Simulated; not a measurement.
# Al2F12Cs4, PBE: a self-consistent calculation at fixed positions

Program: an electronic-structure code (development build), plane waves with its own PAW datasets. The cell is a slab in vacuum. It was generated, and needn't be a real material.

## Input

Lengths are in Å, energies in eV and positions fractional. Keys for the starting density, mixing and convergence are left out.

```yaml
crystal:
  lattice:
    - [6.302407, 0.0, 0.0]
    - [-0.144818, 12.232186, 0.0]
    - [0.0, 0.0, 22.08226721]
  atoms:
    - { symbol: Al, position: [0.736163, 0.194995, 0.45234427] }
    - { symbol: Al, position: [0.22588, 0.628875, 0.53915495] }
    - { symbol: F, position: [0.759243, 0.364263, 0.43731103] }
    - { symbol: F, position: [0.234466, 0.76202, 0.53939321] }
    - { symbol: F, position: [0.475332, 0.591905, 0.49304527] }
    - { symbol: F, position: [0.963053, 0.021249, 0.60181775] }
    - { symbol: F, position: [0.033254, 0.603032, 0.48365139] }
    - { symbol: F, position: [0.510521, 0.992573, 0.59602662] }
    - { symbol: F, position: [0.471129, 0.810588, 0.40477542] }
    - { symbol: F, position: [0.961246, 0.21568, 0.51788897] }
    - { symbol: F, position: [0.023286, 0.817702, 0.39818226] }
    - { symbol: F, position: [0.513783, 0.210238, 0.50945117] }
    - { symbol: F, position: [0.735708, 0.043703, 0.460043] }
    - { symbol: F, position: [0.183759, 0.468078, 0.55489084] }
    - { symbol: Cs, position: [0.269938, 0.388649, 0.41494935] }
    - { symbol: Cs, position: [0.731104, 0.810544, 0.51749819] }
    - { symbol: Cs, position: [0.273105, 0.016137, 0.48577146] }
    - { symbol: Cs, position: [0.76933, 0.432555, 0.57288718] }
kpoints:
  mp_grid: { grid: [3, 2, 1], shift: [0.5, 0.5, 0.0] }
magnetization:
  spin_polarized: false
scf:
  occupations: { method: fermi_dirac }
hamiltonian:
  pseudopotentials: { kind: paw }
  xc: pbe
basis:
  ecutwfc: 420
efield:
  axis: 3
  dipole_correction: true
```

## Result

- Free energy: -33464.9252 eV per cell, -1859.1625 eV per atom (its zero depends on the PAW datasets)
- Energy extrapolated to zero smearing: -33464.6630 eV per cell
- Valence electrons: 126
- k-points at the start of the run: 3
- Spin: not polarised

Electrons near each atom are the smooth valence density's integral over a sphere (radii in Å: Al 1.40, F 0.96, Cs 1.40). The spheres may overlap, only waves up to 11 Å⁻¹ are summed, and the values aren't ionic charges.

| Atom | Electrons |
|---|---|
| Al 1 | 2.34 |
| Al 2 | 3.81 |
| F 3 | 6.61 |
| F 4 | 6.76 |
| F 5 | 6.67 |
| F 6 | 6.44 |
| F 7 | 6.73 |
| F 8 | 6.48 |
| F 9 | 6.47 |
| F 10 | 6.62 |
| F 11 | 6.45 |
| F 12 | 6.66 |
| F 13 | 6.66 |
| F 14 | 6.66 |
| Cs 15 | 6.66 |
| Cs 16 | 6.68 |
| Cs 17 | 6.69 |
| Cs 18 | 6.69 |

Long-wave Fourier components of the smooth valence density, as its integral over the cell times exp(-iG·r), in electrons:

| h k l | d, Å | Re | Im |
|---|---|---|---|
| 0 0 1 | 22.082 | -116 | -0.64 |
| 0 1 0 | 12.232 | 4.06 | 3.04 |
| 0 0 2 | 11.041 | 87.8 | 0.71 |
| 0 1 1 | 10.700 | 0.90 | 0.97 |
| 0 1 -1 | 10.700 | -5.67 | -5.14 |
| 0 1 2 | 8.196 | -6.30 | -4.46 |
| 0 1 -2 | 8.196 | 2.75 | 3.86 |
| 0 0 3 | 7.361 | -52.6 | 0.06 |
| 0 1 3 | 6.307 | 8.98 | 5.31 |
| 0 1 -3 | 6.307 | 3.57 | 0.56 |
| 1 0 0 | 6.302 | 1.14 | 0.18 |
| 0 2 0 | 6.116 | 6.76 | 8.82 |
| 1 0 1 | 6.060 | -2.15 | 1.49 |
| 1 0 -1 | 6.060 | 0.80 | -1.95 |

This state isn't known to be the ground state.
